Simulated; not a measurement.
# Sn2O4, PBE: a self-consistent calculation at fixed positions

Program: an electronic-structure code (development build), plane waves with its own PAW datasets. The cell is strained, with displaced atoms. It was generated, and needn't be a real material.

## Input

Lengths are in Å, energies in eV and positions fractional. Keys for the starting density, mixing and convergence are left out.

```yaml
crystal:
  lattice:
    - [4.804486, -0.027446, -0.056319]
    - [-0.027446, 4.772693, -0.050626]
    - [-0.037877, -0.034048, 3.252472]
  atoms:
    - { symbol: Sn, position: [0.996966, 0.001208, 0.000524] }
    - { symbol: Sn, position: [0.496637, 0.504318, 0.500851] }
    - { symbol: O, position: [0.307546, 0.313506, 0.005023] }
    - { symbol: O, position: [0.196011, 0.803591, 0.501507] }
    - { symbol: O, position: [0.697967, 0.690024, 0.98899] }
    - { symbol: O, position: [0.801558, 0.191306, 0.496346] }
kpoints:
  mp_grid: { grid: [4, 4, 6], shift: [0.5, 0.0, 0.0] }
magnetization:
  spin_polarized: false
scf:
  occupations: { method: fermi_dirac }
  lower_state_search: "off"
hamiltonian:
  pseudopotentials: { kind: paw }
  xc: pbe
basis:
  ecutwfc: 420
```

## Result

- Free energy: -14317.8838 eV per cell, -2386.3140 eV per atom (its zero depends on the PAW datasets)
- Energy extrapolated to zero smearing: -14317.8838 eV per cell
- Valence electrons: 52
- k-points at the start of the run: 48
- Spin: not polarised

Electrons near each atom are the smooth valence density's integral over a sphere (radii in Å: Sn 1.40, O 0.95). The spheres may overlap, only waves up to 11 Å⁻¹ are summed, and the values aren't ionic charges.

| Atom | Electrons |
|---|---|
| Sn 1 | 12.56 |
| Sn 2 | 12.65 |
| O 3 | 5.75 |
| O 4 | 5.74 |
| O 5 | 5.76 |
| O 6 | 5.73 |

Long-wave Fourier components of the smooth valence density, as its integral over the cell times exp(-iG·r), in electrons:

| h k l | d, Å | Re | Im |
|---|---|---|---|
| 1 0 0 | 4.803 | -0.13 | 0.07 |
| 0 1 0 | 4.772 | -0.35 | 0.32 |
| 1 -1 0 | 3.405 | 19.7 | 0.66 |
| 1 1 0 | 3.365 | 19.9 | 0.48 |
| 0 0 1 | 3.251 | -0.01 | 0.13 |
| 1 0 -1 | 2.722 | 9.49 | 0.45 |
| 0 1 -1 | 2.714 | 9.20 | -0.14 |
| 1 0 1 | 2.663 | 8.75 | 0.19 |
| 0 1 1 | 2.661 | 7.99 | -0.41 |
| 2 0 0 | 2.402 | 1.53 | 0.64 |
| 0 2 0 | 2.386 | 2.17 | -0.52 |
| 1 1 -1 | 2.376 | -13.3 | 0.25 |
| 1 -1 -1 | 2.353 | 13.1 | -0.42 |
| 1 -1 1 | 2.350 | 13.3 | -0.04 |

This state isn't known to be the ground state.
